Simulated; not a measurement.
# ClY, a composed functional: a self-consistent calculation at fixed positions

Program: an electronic-structure code (development build), plane waves with its own PAW datasets. The cell is a known structure type with other elements put in, at an estimated volume. It was generated, and needn't be a real material.

## Input

Lengths are in Å, energies in eV and positions fractional. Keys for the starting density, mixing and convergence are left out.

```yaml
crystal:
  lattice:
    - [0.0, 3.026673, 3.026673]
    - [3.026673, 0.0, 3.026673]
    - [3.026673, 3.026673, 0.0]
  atoms:
    - { symbol: Cl, position: [0.0, 0.0, 0.0] }
    - { symbol: "Y", position: [0.5, 0.5, 0.5] }
kpoints:
  mp_grid: { grid: [5, 5, 5], shift: [0.0, 0.0, 0.0] }
magnetization:
  spin_polarized: false
scf:
  occupations: { method: fermi_dirac, width: 0.0709 }
  lower_state_search: "off"
hamiltonian:
  pseudopotentials: { kind: paw }
  xc: { exchange: r2scan, correlation: pbe }
basis:
  ecutwfc: 500
```

## Result

- Free energy: -4944.8791 eV per cell, -2472.4396 eV per atom (its zero depends on the PAW datasets)
- Energy extrapolated to zero smearing: -4944.8603 eV per cell
- Valence electrons: 18
- k-points at the start of the run: 10
- Spin: not polarised

Electrons near each atom are the smooth valence density's integral over a sphere (radii in Å: Cl 1.28, Y 1.40). The spheres may overlap, only waves up to 11 Å⁻¹ are summed, and the values aren't ionic charges.

| Atom | Electrons |
|---|---|
| Cl 1 | 6.26 |
| Y 2 | 8.75 |

Long-wave Fourier components of the smooth valence density, as its integral over the cell times exp(-iG·r), in electrons:

| h k l | d, Å | Re | Im |
|---|---|---|---|
| 0 0 1 | 3.495 | -1.89 | 0.00 |
| 0 1 0 | 3.495 | -1.89 | 0.00 |
| 1 0 0 | 3.495 | -1.89 | 0.00 |
| 1 1 1 | 3.495 | -1.89 | 0.00 |
| 0 1 1 | 3.027 | 8.70 | 0.00 |
| 1 0 1 | 3.027 | 8.70 | 0.00 |
| 1 1 0 | 3.027 | 8.70 | 0.00 |
| 0 1 -1 | 2.140 | 5.03 | 0.00 |
| 1 0 -1 | 2.140 | 5.03 | 0.00 |
| 1 1 2 | 2.140 | 5.03 | 0.00 |
| 1 2 1 | 2.140 | 5.03 | 0.00 |
| 1 -1 0 | 2.140 | 5.03 | 0.00 |
| 2 1 1 | 2.140 | 5.03 | 0.00 |
| 0 1 2 | 1.825 | -1.41 | 0.00 |

This state isn't known to be the ground state.
